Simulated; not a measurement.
# Sb12Co4, r2SCAN: a self-consistent calculation at fixed positions

Program: an electronic-structure code (development build), plane waves with its own PAW datasets. The cell is a known structure type with other elements put in, at an estimated volume. It was generated, and needn't be a real material.

## Input

Lengths are in Å, energies in eV and positions fractional. Keys for the starting density, mixing and convergence are left out.

```yaml
crystal:
  lattice:
    - [7.162717, 0.0, 0.0]
    - [0.0, 7.162717, 0.0]
    - [0.0, 0.0, 7.394039]
  atoms:
    - { symbol: Sb, position: [0.15202, 0.15202, 0.25464] }
    - { symbol: Sb, position: [0.34798, 0.65202, 0.75464] }
    - { symbol: Sb, position: [0.84798, 0.84798, 0.25464] }
    - { symbol: Sb, position: [0.65202, 0.34798, 0.75464] }
    - { symbol: Sb, position: [0.65202, 0.34798, 0.24536] }
    - { symbol: Sb, position: [0.84798, 0.84798, 0.74536] }
    - { symbol: Sb, position: [0.34798, 0.65202, 0.24536] }
    - { symbol: Sb, position: [0.15202, 0.15202, 0.74536] }
    - { symbol: Co, position: [0.34619, 0.34619, 0.0] }
    - { symbol: Co, position: [0.15381, 0.84619, 0.5] }
    - { symbol: Co, position: [0.65381, 0.65381, 0.0] }
    - { symbol: Co, position: [0.84619, 0.15381, 0.5] }
    - { symbol: Sb, position: [0.0, 0.5, 0.0] }
    - { symbol: Sb, position: [0.0, 0.5, 0.5] }
    - { symbol: Sb, position: [0.5, 0.0, 0.5] }
    - { symbol: Sb, position: [0.5, 0.0, 0.0] }
kpoints:
  mp_grid: { grid: [3, 3, 3], shift: [0.0, 0.0, 0.5] }
magnetization:
  spin_polarized: false
scf:
  occupations: { method: fermi_dirac, width: 0.0129 }
  lower_state_search: "off"
hamiltonian:
  pseudopotentials: { kind: paw }
  xc: r2scan
basis:
  ecutwfc: 500
```

## Result

- Free energy: -98507.9068 eV per cell, -6156.7442 eV per atom (its zero depends on the PAW datasets)
- Energy extrapolated to zero smearing: -98507.9011 eV per cell
- Valence electrons: 248
- k-points at the start of the run: 6
- Spin: not polarised

Electrons near each atom are the smooth valence density's integral over a sphere (radii in Å: Sb 1.40, Co 1.39). The spheres may overlap, only waves up to 11 Å⁻¹ are summed, and the values aren't ionic charges.

| Atom | Electrons |
|---|---|
| Sb 1 | 12.99 |
| Sb 2 | 12.99 |
| Sb 3 | 12.99 |
| Sb 4 | 12.99 |
| Sb 5 | 12.99 |
| Sb 6 | 12.99 |
| Sb 7 | 12.99 |
| Sb 8 | 12.99 |
| Co 9 | 16.58 |
| Co 10 | 16.58 |
| Co 11 | 16.58 |
| Co 12 | 16.58 |
| Sb 13 | 13.04 |
| Sb 14 | 13.04 |
| Sb 15 | 13.04 |
| Sb 16 | 13.04 |

Long-wave Fourier components of the smooth valence density, as the integral over the cell of the density times exp(-iG·r), in electrons:

| h k l | d, Å | Re | Im |
|---|---|---|---|
| 0 1 1 | 5.145 | -36.2 | 0.00 |
| 0 1 -1 | 5.145 | -36.2 | 0.00 |
| 1 0 1 | 5.145 | -36.2 | 0.00 |
| 1 0 -1 | 5.145 | -36.2 | 0.00 |
| 1 1 0 | 5.065 | 3.52 | 0.00 |
| 1 -1 0 | 5.065 | 3.52 | 0.00 |
| 1 1 1 | 4.178 | -37.4 | 0.00 |
| 1 1 -1 | 4.178 | -37.4 | 0.00 |
| 1 -1 1 | 4.178 | 37.4 | 0.00 |
| 1 -1 -1 | 4.178 | 37.4 | 0.00 |
| 0 0 2 | 3.697 | 14.5 | 0.00 |
| 0 2 0 | 3.581 | -5.90 | 0.00 |
| 2 0 0 | 3.581 | -5.90 | 0.00 |
| 1 2 0 | 3.203 | -17.1 | 0.00 |

This state isn't known to be the ground state. Spin polarisation was switched off, and a magnetic state may lie much lower.
